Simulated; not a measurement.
# F8Li2Ge2, a composed functional: a self-consistent calculation at fixed positions

Program: an electronic-structure code (development build), plane waves with its own PAW datasets. The cell is a known structure type with other elements put in, at an estimated volume. It was generated, and needn't be a real material.

## Input

Lengths are in Å, energies in eV and positions fractional. Keys for the starting density, mixing and convergence are left out.

```yaml
crystal:
  lattice:
    - [0.0, 5.442908, 0.0]
    - [5.634773, -2.721454, 0.0]
    - [2.369129, 0.0, -4.922681]
  atoms:
    - { symbol: F, position: [0.193, 0.216, 0.826] }
    - { symbol: F, position: [0.977, 0.784, 0.674] }
    - { symbol: F, position: [0.807, 0.784, 0.174] }
    - { symbol: F, position: [0.023, 0.216, 0.326] }
    - { symbol: Li, position: [0.0, 0.0, 0.75] }
    - { symbol: Li, position: [0.0, 0.0, 0.25] }
    - { symbol: F, position: [0.448, 0.784, 0.542] }
    - { symbol: F, position: [0.664, 0.216, 0.958] }
    - { symbol: F, position: [0.552, 0.216, 0.458] }
    - { symbol: F, position: [0.336, 0.784, 0.042] }
    - { symbol: Ge, position: [0.5, 0.5, 0.5] }
    - { symbol: Ge, position: [0.0, 0.5, 0.0] }
kpoints:
  mp_grid: { grid: [4, 4, 4], shift: [0.0, 0.0, 0.0] }
magnetization:
  spin_polarized: false
scf:
  occupations: { method: tetrahedron }
  lower_state_search: "off"
hamiltonian:
  pseudopotentials: { kind: paw }
  xc:
    exchange: { pbe: { weight: 1.0, kappa: 1.063, mu: 0.2775 } }
    correlation: pbe
total_charge: -2
basis:
  ecutwfc: 420
```

## Result

- Free energy: -15576.7419 eV per cell, -1298.0618 eV per atom (its zero depends on the PAW datasets)
- Valence electrons: 92
- k-points at the start of the run: 24
- Spin: not polarised

Electrons near each atom are the smooth valence density's integral over a sphere (radii in Å: F 0.96, Li 1.40, Ge 1.40). The spheres may overlap, only waves up to 11 Å⁻¹ are summed, and the values aren't ionic charges.

| Atom | Electrons |
|---|---|
| F 1 | 6.84 |
| F 2 | 6.84 |
| F 3 | 6.84 |
| F 4 | 6.84 |
| Li 5 | 6.60 |
| Li 6 | 6.60 |
| F 7 | 6.73 |
| F 8 | 6.73 |
| F 9 | 6.73 |
| F 10 | 6.73 |
| Ge 11 | 13.06 |
| Ge 12 | 13.06 |

Long-wave Fourier components of the smooth valence density, as its integral over the cell times exp(-iG·r), in electrons:

| h k l | d, Å | Re | Im |
|---|---|---|---|
| 0 1 0 | 5.077 | -7.75 | 0.00 |
| 1 0 0 | 4.797 | 2.80 | 0.00 |
| 1 -1 0 | 4.797 | 2.80 | 0.00 |
| 1 0 1 | 3.853 | 30.0 | 0.00 |
| 1 -1 -1 | 3.853 | -30.0 | 0.00 |
| 1 0 -1 | 3.130 | 14.6 | 0.00 |
| 1 -1 1 | 3.130 | -14.6 | 0.00 |
| 1 1 1 | 3.012 | -20.7 | 0.00 |
| 1 -2 -1 | 3.012 | 20.7 | 0.00 |
| 1 1 0 | 2.874 | 4.51 | 0.00 |
| 1 -2 0 | 2.874 | 4.51 | 0.00 |
| 0 1 2 | 2.727 | 6.62 | 0.00 |
| 2 -1 0 | 2.721 | 11.6 | 0.00 |
| 0 2 0 | 2.539 | -15.6 | 0.00 |

This state isn't known to be the ground state.
